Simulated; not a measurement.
# CdTiO3, HSE06: a self-consistent calculation at fixed positions

Program: an electronic-structure code (development build), plane waves with its own PAW datasets. The cell matches entry 1010902 of the Crystallography Open Database, at 1.014 times its volume per atom.

## Input

Lengths are in Å, energies in eV and positions fractional. Keys for the starting density, mixing and convergence are left out.

```yaml
crystal:
  lattice:
    - [3.76800599, 0.0, 0.0]
    - [0.0, 3.76800599, 0.0]
    - [0.0, 0.0, 3.76800599]
  atoms:
    - { symbol: Cd, position: [0.0, 0.0, 0.0] }
    - { symbol: Ti, position: [0.5, 0.5, 0.5], spin: 1.0 }
    - { symbol: O, position: [0.0, 0.0, 0.5] }
    - { symbol: O, position: [0.5, 0.0, 0.0] }
    - { symbol: O, position: [0.0, 0.5, 0.0] }
kpoints:
  mp_grid: { grid: [3, 3, 3], shift: [0, 0, 0] }
magnetization:
  spin_polarized: true
scf:
  occupations: { method: fermi_dirac }
hamiltonian:
  pseudopotentials: { kind: paw }
  xc: hse06
basis:
  ecutwfc: 420
```

## Result

The hybrid ran on the mesh above. Its free energy and density were then corrected to a 5×5×5 mesh, by adding the change that a PBE run showed between the two meshes.

- Free energy: -12451.1905 eV per cell, -2490.2381 eV per atom (its zero depends on the PAW datasets)
- Valence electrons: 50
- k-points at the start of the run: 4
- Spin: collinear
- Total spin moment of the cell: about 1.8 μB

Electrons near each atom are the smooth valence density's integral over a sphere (radii in Å: Cd 1.40, Ti 1.40, O 0.95). The spheres may overlap, only waves up to 11 Å⁻¹ are summed, and the values aren't ionic charges. The spin moments are the program's own, from other spheres that don't overlap.

| Atom | Electrons | Spin moment, μB |
|---|---|---|
| Cd 1 | 20.72 | 0.02 |
| Ti 2 | 10.32 | 1.68 |
| O 3 | 5.81 | 0.03 |
| O 4 | 5.81 | 0.03 |
| O 5 | 5.81 | 0.03 |

Long-wave Fourier components of the smooth valence density, as the integral over the cell of the density times exp(-iG·r), in electrons:

| h k l | d, Å | Re | Im |
|---|---|---|---|
| 0 0 1 | 3.768 | 11.8 | 0.00 |
| 0 1 0 | 3.768 | 11.8 | 0.00 |
| 1 0 0 | 3.768 | 11.8 | 0.00 |
| 0 1 1 | 2.664 | 14.7 | 0.00 |
| 0 1 -1 | 2.664 | 14.7 | 0.00 |
| 1 0 1 | 2.664 | 14.7 | 0.00 |
| 1 0 -1 | 2.664 | 14.7 | 0.00 |
| 1 1 0 | 2.664 | 14.7 | 0.00 |
| 1 -1 0 | 2.664 | 14.7 | 0.00 |
| 1 1 1 | 2.175 | -5.37 | 0.00 |
| 1 1 -1 | 2.175 | -5.37 | 0.00 |
| 1 -1 1 | 2.175 | -5.37 | 0.00 |
| 1 -1 -1 | 2.175 | -5.37 | 0.00 |
| 0 0 2 | 1.884 | 21.6 | 0.00 |

This state isn't known to be the ground state. The atoms' spin moments are those before the correction to the finer mesh. A hybrid can settle in a wrong state on a partly filled d or f shell, so these values are doubtful.
